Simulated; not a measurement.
# RhOs, PBE: a self-consistent calculation at fixed positions

Program: an electronic-structure code (development build), plane waves with its own PAW datasets. The cell is a known structure type with other elements put in, then strained and with its atoms displaced. It was generated, and needn't be a real material.

## Input

Lengths are in Å, energies in eV and positions fractional. Keys for the starting density, mixing and convergence are left out.

```yaml
crystal:
  lattice:
    - [3.238196, 0.011546, 0.038182]
    - [0.011546, 3.163362, 0.006553]
    - [0.038182, 0.006553, 3.089084]
  atoms:
    - { symbol: Rh, position: [0.536665, 0.49436, 0.425663] }
    - { symbol: Os, position: [0.111468, 0.984667, 0.077469] }
kpoints:
  mp_grid: { grid: [6, 6, 6], shift: [0.0, 0.0, 0.0] }
magnetization:
  spin_polarized: false
scf:
  occupations: { method: fermi_dirac, width: 0.013 }
  lower_state_search: "off"
hamiltonian:
  pseudopotentials: { kind: paw }
  xc: pbe
basis:
  ecutwfc: 420
```

## Result

- Free energy: -17785.4784 eV per cell, -8892.7392 eV per atom (its zero depends on the PAW datasets)
- Energy extrapolated to zero smearing: -17785.4776 eV per cell
- Valence electrons: 33
- k-points at the start of the run: 112
- Spin: not polarised

Electrons near each atom are the smooth valence density's integral over a sphere (radii in Å: Rh 1.40, Os 1.40). The spheres may overlap, only waves up to 11 Å⁻¹ are summed, and the values aren't ionic charges.

| Atom | Electrons |
|---|---|
| Rh 1 | 16.57 |
| Os 2 | 14.86 |

Long-wave Fourier components of the smooth valence density, as its integral over the cell times exp(-iG·r), in electrons:

| h k l | d, Å | Re | Im |
|---|---|---|---|
| 1 0 0 | 3.237 | -3.62 | -3.71 |
| 0 1 0 | 3.163 | -1.67 | 0.53 |
| 0 0 1 | 3.088 | -1.56 | -9.33 |
| 1 1 0 | 2.271 | 13.0 | -5.12 |
| 1 0 1 | 2.262 | 9.98 | -3.92 |
| 1 -1 0 | 2.255 | 12.0 | -6.53 |
| 0 1 1 | 2.214 | 12.3 | 1.41 |
| 1 0 -1 | 2.208 | 11.7 | -6.18 |
| 0 1 -1 | 2.205 | 11.9 | 0.10 |
| 1 1 1 | 1.847 | -3.59 | -5.42 |
| 1 -1 1 | 1.833 | -4.41 | -5.25 |
| 1 1 -1 | 1.812 | -0.30 | 2.97 |
| 1 -1 -1 | 1.809 | -0.22 | 2.47 |
| 2 0 0 | 1.619 | 4.59 | -5.14 |

This state isn't known to be the ground state.
